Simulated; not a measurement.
# Cu2O2, PBE +U: a self-consistent calculation at fixed positions

Program: an electronic-structure code (development build), plane waves with its own PAW datasets. The cell is a known structure type with other elements put in, at an estimated volume. It was generated, and needn't be a real material.

## Input

Lengths are in Å, energies in eV and positions fractional. Keys for the starting density, mixing and convergence are left out.

```yaml
crystal:
  lattice:
    - [4.32196089, 2.16098044, 2.16098044]
    - [2.16098044, 4.32196089, 2.16098044]
    - [2.16098044, 2.16098044, 4.32196089]
  atoms:
    - { symbol: Cu, position: [0.0, 0.0, 0.0], spin: 1.0 }
    - { symbol: Cu, position: [0.5, 0.5, 0.5], spin: 1.0 }
    - { symbol: O, position: [0.25, 0.25, 0.25] }
    - { symbol: O, position: [0.75, 0.75, 0.75] }
kpoints:
  mp_grid: { grid: [7, 7, 7], shift: [0.5, 0.5, 0.5] }
magnetization:
  spin_polarized: true
scf:
  occupations: { method: gaussian, width: 0.0335 }
hamiltonian:
  pseudopotentials: { kind: paw }
  xc: pbe
  hubbard:
    projectors: all-electron-ortho-atomic
    sites: [{ species: Cu, l: d, u_eff: 3.15 }]
basis:
  ecutwfc: 420
```

## Result

- Free energy: -14380.3760 eV per cell, -3595.0940 eV per atom (its zero depends on the PAW datasets)
- Energy extrapolated to zero smearing: -14380.3754 eV per cell
- Valence electrons: 50
- k-points at the start of the run: 44
- Spin: collinear
- Total spin moment of the cell: about 1.4 μB

Electrons near each atom are the smooth valence density's integral over a sphere (radii in Å: Cu 1.40, O 0.95). The spheres may overlap, only waves up to 11 Å⁻¹ are summed, and the values aren't ionic charges. The spin moments are the program's own, from other spheres that don't overlap.

| Atom | Electrons | Spin moment, μB |
|---|---|---|
| Cu 1 | 18.54 | 0.39 |
| Cu 2 | 18.54 | 0.39 |
| O 3 | 5.62 | 0.29 |
| O 4 | 5.62 | 0.29 |

Long-wave Fourier components of the smooth valence density, as its integral over the cell times exp(-iG·r), in electrons:

| h k l | d, Å | Re | Im |
|---|---|---|---|
| 0 1 1 | 2.495 | 18.8 | 0.00 |
| 1 0 1 | 2.495 | 18.8 | 0.00 |
| 1 1 0 | 2.495 | 18.8 | 0.00 |
| 2 2 2 | 2.495 | 18.8 | 0.00 |
| 1 1 2 | 2.161 | 30.7 | 0.00 |
| 1 2 1 | 2.161 | 30.7 | 0.00 |
| 2 1 1 | 2.161 | 30.7 | 0.00 |
| 0 1 -1 | 1.528 | 21.4 | 0.00 |
| 1 0 -1 | 1.528 | 21.4 | 0.00 |
| 1 -1 0 | 1.528 | 21.4 | 0.00 |
| 2 3 3 | 1.528 | 21.4 | 0.00 |
| 3 3 2 | 1.528 | 21.4 | 0.00 |
| 3 2 3 | 1.528 | 21.4 | 0.00 |
| 0 0 2 | 1.303 | 11.9 | 0.00 |

This state isn't known to be the ground state.
